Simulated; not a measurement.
# Cu3NbN4, HSE06: a self-consistent calculation at fixed positions

Program: an electronic-structure code (development build), plane waves with its own PAW datasets. The cell is a known structure type with other elements put in, at an estimated volume. It was generated, and needn't be a real material.

## Input

Lengths are in Å, energies in eV and positions fractional. Keys for the starting density, mixing and convergence are left out.

```yaml
crystal:
  lattice:
    - [4.596483, 0.0, 0.0]
    - [0.0, 4.596483, 0.0]
    - [0.0, 0.0, 4.596483]
  atoms:
    - { symbol: Cu, position: [0.5, 0.0, 0.0] }
    - { symbol: Cu, position: [0.0, 0.5, 0.0] }
    - { symbol: Cu, position: [0.0, 0.0, 0.5] }
    - { symbol: Nb, position: [0.0, 0.0, 0.0] }
    - { symbol: "N", position: [0.2426, 0.2426, 0.2426] }
    - { symbol: "N", position: [0.2426, 0.7574, 0.7574] }
    - { symbol: "N", position: [0.7574, 0.7574, 0.2426] }
    - { symbol: "N", position: [0.7574, 0.2426, 0.7574] }
kpoints:
  mp_grid: { grid: [2, 2, 2], shift: [0, 0, 0] }
magnetization:
  spin_polarized: false
scf:
  occupations: { method: fermi_dirac }
hamiltonian:
  pseudopotentials: { kind: paw }
  xc: hse06
basis:
  ecutwfc: 420
```

## Result

The hybrid ran on the mesh above. Its free energy and density were then corrected to a 4×4×4 mesh, by adding the change that a PBE run showed between the two meshes.

- Free energy: -25951.1375 eV per cell, -3243.8922 eV per atom (its zero depends on the PAW datasets)
- Valence electrons: 90
- k-points at the start of the run: 4
- Spin: not polarised

Electrons near each atom are the smooth valence density's integral over a sphere (radii in Å: Cu 1.40, Nb 1.40, N 1.02). The spheres may overlap, only waves up to 11 Å⁻¹ are summed, and the values aren't ionic charges.

| Atom | Electrons |
|---|---|
| Cu 1 | 19.60 |
| Cu 2 | 19.60 |
| Cu 3 | 19.60 |
| Nb 4 | 13.22 |
| N 5 | 4.86 |
| N 6 | 4.86 |
| N 7 | 4.86 |
| N 8 | 4.86 |

Long-wave Fourier components of the smooth valence density, as its integral over the cell times exp(-iG·r), in electrons:

| h k l | d, Å | Re | Im |
|---|---|---|---|
| 0 0 1 | 4.596 | 26.8 | 0.00 |
| 0 1 0 | 4.596 | 26.8 | 0.00 |
| 1 0 0 | 4.596 | 26.8 | 0.00 |
| 0 1 1 | 3.250 | -7.38 | 0.00 |
| 0 1 -1 | 3.250 | -7.38 | 0.00 |
| 1 0 1 | 3.250 | -7.38 | 0.00 |
| 1 0 -1 | 3.250 | -7.38 | 0.00 |
| 1 1 0 | 3.250 | -7.38 | 0.00 |
| 1 -1 0 | 3.250 | -7.38 | 0.00 |
| 1 1 1 | 2.654 | -35.1 | 12.1 |
| 1 1 -1 | 2.654 | -35.1 | -12.1 |
| 1 -1 1 | 2.654 | -35.1 | -12.1 |
| 1 -1 -1 | 2.654 | -35.1 | 12.1 |
| 0 0 2 | 2.298 | 32.7 | 0.00 |

This state isn't known to be the ground state.
